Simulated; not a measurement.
# MgGd, r2SCAN +U with spin-orbit coupling: a self-consistent calculation at fixed positions

Program: an electronic-structure code (development build), plane waves with its own PAW datasets. The cell matches entry 1522527 of the Crystallography Open Database, at 1.022 times its volume per atom.

## Input

Lengths are in Å, energies in eV and positions fractional. Keys for the starting density, mixing and convergence are left out.

```yaml
crystal:
  lattice:
    - [3.85175, 0.0, 0.0]
    - [0.0, 3.85175, 0.0]
    - [0.0, 0.0, 3.85175]
  atoms:
    - { symbol: Mg, position: [0.5, 0.5, 0.5] }
    - { symbol: Gd, position: [0.0, 0.0, 0.0] }
kpoints:
  mp_grid: { grid: [5, 5, 5], shift: [0.0, 0.0, 0.0] }
magnetization:
  noncollinear: true
  spin_orbit: true
scf:
  occupations: { method: methfessel_paxton, width: 0.0205 }
hamiltonian:
  pseudopotentials: { kind: paw_fr }
  xc: r2scan
  hubbard:
    projectors: all-electron-ortho-atomic
    sites: [{ species: Gd, l: f, u: 2.41, j: 0.37 }]
basis:
  ecutwfc: 500
```

## Result

- Free energy: -11246.4987 eV per cell, -5623.2493 eV per atom (its zero depends on the PAW datasets)
- Energy extrapolated to zero smearing: -11246.4987 eV per cell
- Valence electrons: 28
- k-points at the start of the run: 63 (the crystal's symmetry wasn't imposed)
- Spin: spinor wavefunctions, with every site's spin moment under 0.01 μB

Electrons near each atom are the smooth valence density's integral over a sphere (radii in Å: Mg 1.40, Gd 1.40). The spheres may overlap, only waves up to 11 Å⁻¹ are summed, and the values aren't ionic charges.

| Atom | Electrons |
|---|---|
| Mg 1 | 8.94 |
| Gd 2 | 15.83 |

Eigenvalues of the Hubbard occupation matrices (spin and orbital together):

- Gd 2 4f: 0.00 0.00 0.00 0.00 0.00 0.00 0.90 0.90 0.99 0.99 0.99 0.99 0.99 0.99

Long-wave Fourier components of the smooth valence density, as its integral over the cell times exp(-iG·r), in electrons:

| h k l | d, Å | Re | Im |
|---|---|---|---|
| 0 0 1 | 3.852 | 4.70 | 0.00 |
| 0 1 0 | 3.852 | 4.71 | 0.00 |
| 1 0 0 | 3.852 | 4.70 | 0.00 |
| 0 1 1 | 2.724 | 16.5 | 0.00 |
| 0 1 -1 | 2.724 | 16.5 | 0.00 |
| 1 0 1 | 2.724 | 16.5 | 0.00 |
| 1 0 -1 | 2.724 | 16.5 | 0.00 |
| 1 1 0 | 2.724 | 16.5 | 0.00 |
| 1 -1 0 | 2.724 | 16.5 | 0.00 |
| 1 1 1 | 2.224 | 1.80 | 0.00 |
| 1 1 -1 | 2.224 | 1.80 | 0.00 |
| 1 -1 1 | 2.224 | 1.81 | 0.00 |
| 1 -1 -1 | 2.224 | 1.80 | 0.00 |
| 0 0 2 | 1.926 | 11.9 | 0.00 |

A later search on this cell and these settings reached a lower state, so the state above isn't the ground state.
